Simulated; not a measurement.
# Ba2BiSbO6, a composed functional: a self-consistent calculation at fixed positions

Program: an electronic-structure code (development build), plane waves with its own PAW datasets. The cell is strained, with displaced atoms. It was generated, and needn't be a real material.

## Input

Lengths are in Å, energies in eV and positions fractional. Keys for the starting density, mixing and convergence are left out.

```yaml
crystal:
  lattice:
    - [-4.197578, 4.116896, -0.117815]
    - [4.432159, 0.116766, 4.518281]
    - [4.480826, 4.400143, 0.068099]
  atoms:
    - { symbol: Ba, position: [0.251706, 0.513382, 0.235068] }
    - { symbol: Ba, position: [0.751304, 0.480778, 0.760063] }
    - { symbol: Bi, position: [0.014541, 0.007752, 0.985086] }
    - { symbol: Sb, position: [0.523169, 0.014968, 0.487275] }
    - { symbol: O, position: [0.700046, 0.981177, 0.264283] }
    - { symbol: O, position: [0.254759, 0.011145, 0.265081] }
    - { symbol: O, position: [0.283259, 0.018723, 0.698036] }
    - { symbol: O, position: [0.728345, 0.004344, 0.710123] }
    - { symbol: O, position: [0.268043, 0.546727, 0.71913] }
    - { symbol: O, position: [0.736464, 0.462444, 0.258642] }
kpoints:
  mp_grid: { grid: [4, 4, 4], shift: [0.0, 0.0, 0.0] }
magnetization:
  spin_polarized: false
scf:
  occupations: { method: fermi_dirac, width: 0.1323 }
  lower_state_search: "off"
hamiltonian:
  pseudopotentials: { kind: paw }
  xc: { exchange: b88, correlation: lda }
basis:
  ecutwfc: 420
```

## Result

- Free energy: -34640.5353 eV per cell, -3464.0535 eV per atom (its zero depends on the PAW datasets)
- Energy extrapolated to zero smearing: -34640.5352 eV per cell
- Valence electrons: 86
- k-points at the start of the run: 36
- Spin: not polarised

Electrons near each atom are the smooth valence density's integral over a sphere (radii in Å: Ba 1.40, Bi 1.40, Sb 1.40, O 0.95). The spheres may overlap, only waves up to 11 Å⁻¹ are summed, and the values aren't ionic charges.

| Atom | Electrons |
|---|---|
| Ba 1 | 7.34 |
| Ba 2 | 7.34 |
| Bi 3 | 12.64 |
| Sb 4 | 14.15 |
| O 5 | 5.75 |
| O 6 | 5.70 |
| O 7 | 5.73 |
| O 8 | 5.83 |
| O 9 | 5.69 |
| O 10 | 5.73 |

Long-wave Fourier components of the smooth valence density, as the integral over the cell of the density times exp(-iG·r), in electrons:

| h k l | d, Å | Re | Im |
|---|---|---|---|
| 0 1 1 | 5.171 | -4.83 | 0.42 |
| 0 0 1 | 5.069 | -4.99 | -0.37 |
| 1 -1 0 | 4.983 | -5.79 | -0.03 |
| 1 0 0 | 4.809 | -5.21 | 0.44 |
| 0 1 0 | 4.422 | 21.3 | -1.99 |
| 1 -1 -1 | 4.329 | 21.3 | -2.04 |
| 1 0 1 | 4.251 | 21.1 | 0.33 |
| 1 -2 -1 | 3.162 | 15.8 | 0.01 |
| 0 1 2 | 3.139 | 16.3 | 0.06 |
| 1 -1 1 | 3.086 | 15.3 | -0.23 |
| 1 1 1 | 3.044 | 14.8 | -1.01 |
| 1 0 -1 | 3.029 | 15.3 | -2.53 |
| 2 -1 0 | 2.938 | 14.5 | -5.22 |
| 0 2 1 | 2.690 | 0.10 | 0.94 |

This state isn't known to be the ground state.
